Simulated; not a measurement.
# O3VSm, PBE +U with spin-orbit coupling: a self-consistent calculation at fixed positions

Program: an electronic-structure code (development build), plane waves with its own PAW datasets. The cell is strained, with displaced atoms. It was generated, and needn't be a real material.

## Input

Lengths are in Å, energies in eV and positions fractional. Keys for the starting density, mixing and convergence are left out.

```yaml
crystal:
  lattice:
    - [3.77968, 0.11264, -0.085168]
    - [0.11264, 3.939457, -0.006236]
    - [-0.085168, -0.006236, 3.932894]
  atoms:
    - { symbol: O, position: [0.503011, 0.487057, 0.008758] }
    - { symbol: O, position: [0.97674, 0.534691, 0.496154] }
    - { symbol: O, position: [0.487161, 0.041421, 0.509041] }
    - { symbol: V, position: [0.488626, 0.47071, 0.505013], spin: 2, spin_axis: [-0.02165, -0.00159, 0.99976] }
    - { symbol: Sm, position: [0.986072, 0.020196, 0.001525], spin: -5, spin_axis: [-0.02165, -0.00159, 0.99976] }
kpoints:
  mp_grid: { grid: [5, 5, 5], shift: [0.0, 0.5, 0.0] }
magnetization:
  noncollinear: true
  spin_orbit: true
scf:
  occupations: { method: fermi_dirac }
hamiltonian:
  pseudopotentials: { kind: paw_fr }
  xc: pbe
  hubbard:
    projectors: all-electron-ortho-atomic
    sites: [{ species: V, l: d, u_eff: 5.57 }]
basis:
  ecutwfc: 420
```

## Result

- Free energy: -12869.2739 eV per cell, -2573.8548 eV per atom (its zero depends on the PAW datasets)
- Energy extrapolated to zero smearing: -12869.1666 eV per cell
- Valence electrons: 47
- k-points at the start of the run: 125
- Spin: spinor wavefunctions
- Total spin moment of the cell: about (-4.5, 1.7, -5.0) μB

Electrons near each atom are the smooth valence density's integral over a sphere (radii in Å: O 0.95, V 1.40, Sm 1.40). The spheres may overlap, only waves up to 11 Å⁻¹ are summed, and the values aren't ionic charges. The spin moments are the program's own, under a smooth weight round each atom that overlaps its neighbours', so an atom can show some of a neighbour's spin and they needn't add up to the total.

| Atom | Electrons | Spin moment (x, y, z), μB |
|---|---|---|
| O 1 | 5.74 | -0.11, 0.04, -0.12 |
| O 2 | 5.78 | -0.09, 0.03, -0.10 |
| O 3 | 5.82 | -0.09, 0.03, -0.10 |
| V 4 | 13.77 | -0.92, 0.34, -1.02 |
| Sm 5 | 13.61 | -3.35, 1.25, -3.66 |

Eigenvalues of the Hubbard occupation matrices (spin and orbital together):

- V 4 3d: 0.08 0.10 0.14 0.17 0.23 0.26 0.26 0.30 0.76 0.97

Long-wave Fourier components of the smooth valence density, as the integral over the cell of the density times exp(-iG·r), in electrons:

| h k l | d, Å | Re | Im |
|---|---|---|---|
| 0 1 0 | 3.934 | -4.06 | -3.79 |
| 0 0 1 | 3.930 | -3.94 | 0.08 |
| 1 0 0 | 3.772 | -4.08 | 0.68 |
| 1 1 0 | 2.806 | 11.5 | 3.06 |
| 1 0 -1 | 2.783 | 11.5 | 1.49 |
| 0 1 -1 | 2.782 | 11.3 | -0.01 |
| 0 1 1 | 2.779 | 11.5 | 0.50 |
| 1 0 1 | 2.663 | 11.1 | 0.60 |
| 1 -1 0 | 2.647 | 11.3 | -2.54 |
| 1 1 -1 | 2.321 | 11.0 | -2.50 |
| 1 1 1 | 2.248 | 10.4 | -2.75 |
| 1 -1 -1 | 2.227 | 9.59 | 4.28 |
| 1 -1 1 | 2.165 | 9.31 | 3.83 |
| 0 2 0 | 1.967 | 18.3 | -1.51 |

This state isn't known to be the ground state. An open f shell has many self-consistent states, and a run often ends in a higher one.
